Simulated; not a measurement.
# Rb3AlHg6, a composed functional: a self-consistent calculation at fixed positions

Program: an electronic-structure code (development build), plane waves with its own PAW datasets. The cell is a known structure type with other elements put in, at an estimated volume. It was generated, and needn't be a real material.

## Input

Lengths are in Å, energies in eV and positions fractional. Keys for the starting density, mixing and convergence are left out.

```yaml
crystal:
  lattice:
    - [0.0, 5.189156, 5.189156]
    - [5.189156, 0.0, 5.189156]
    - [5.189156, 5.189156, 0.0]
  atoms:
    - { symbol: Rb, position: [0.25, 0.25, 0.25] }
    - { symbol: Rb, position: [0.75, 0.75, 0.75] }
    - { symbol: Rb, position: [0.0, 0.0, 0.0] }
    - { symbol: Al, position: [0.5, 0.5, 0.5] }
    - { symbol: Hg, position: [0.3076, 0.6924, 0.3076] }
    - { symbol: Hg, position: [0.3076, 0.6924, 0.6924] }
    - { symbol: Hg, position: [0.6924, 0.3076, 0.6924] }
    - { symbol: Hg, position: [0.6924, 0.3076, 0.3076] }
    - { symbol: Hg, position: [0.3076, 0.3076, 0.6924] }
    - { symbol: Hg, position: [0.6924, 0.6924, 0.3076] }
kpoints:
  mp_grid: { grid: [3, 3, 3], shift: [0.0, 0.0, 0.0] }
magnetization:
  spin_polarized: false
scf:
  occupations: { method: fermi_dirac, width: 0.0257 }
  lower_state_search: "off"
hamiltonian:
  pseudopotentials: { kind: paw }
  xc: { exchange: b88, correlation: pbe }
basis:
  ecutwfc: 420
```

## Result

- Free energy: -93495.2736 eV per cell, -9349.5274 eV per atom (its zero depends on the PAW datasets)
- Energy extrapolated to zero smearing: -93495.2649 eV per cell
- Valence electrons: 150
- k-points at the start of the run: 4
- Spin: not polarised

Electrons near each atom are the smooth valence density's integral over a sphere (radii in Å: Rb 1.40, Al 1.40, Hg 1.40). The spheres may overlap, only waves up to 11 Å⁻¹ are summed, and the values aren't ionic charges.

| Atom | Electrons |
|---|---|
| Rb 1 | 7.49 |
| Rb 2 | 7.49 |
| Rb 3 | 7.55 |
| Al 4 | 8.05 |
| Hg 5 | 19.00 |
| Hg 6 | 19.00 |
| Hg 7 | 19.00 |
| Hg 8 | 19.00 |
| Hg 9 | 19.00 |
| Hg 10 | 19.00 |

Long-wave Fourier components of the smooth valence density, as its integral over the cell times exp(-iG·r), in electrons:

| h k l | d, Å | Re | Im |
|---|---|---|---|
| 0 0 1 | 5.992 | -32.2 | 0.00 |
| 0 1 0 | 5.992 | -32.2 | 0.00 |
| 1 0 0 | 5.992 | -32.2 | 0.00 |
| 1 1 1 | 5.992 | -32.2 | 0.00 |
| 0 1 1 | 5.189 | 37.2 | 0.00 |
| 1 0 1 | 5.189 | 37.2 | 0.00 |
| 1 1 0 | 5.189 | 37.2 | 0.00 |
| 1 2 1 | 3.669 | 2.19 | 0.00 |
| 2 1 1 | 3.669 | 2.19 | 0.00 |
| 0 1 -1 | 3.669 | 2.19 | 0.00 |
| 1 0 -1 | 3.669 | 2.19 | 0.00 |
| 1 1 2 | 3.669 | 2.19 | 0.00 |
| 1 -1 0 | 3.669 | 2.19 | 0.00 |
| 0 1 2 | 3.129 | 8.26 | 0.00 |

This state isn't known to be the ground state.
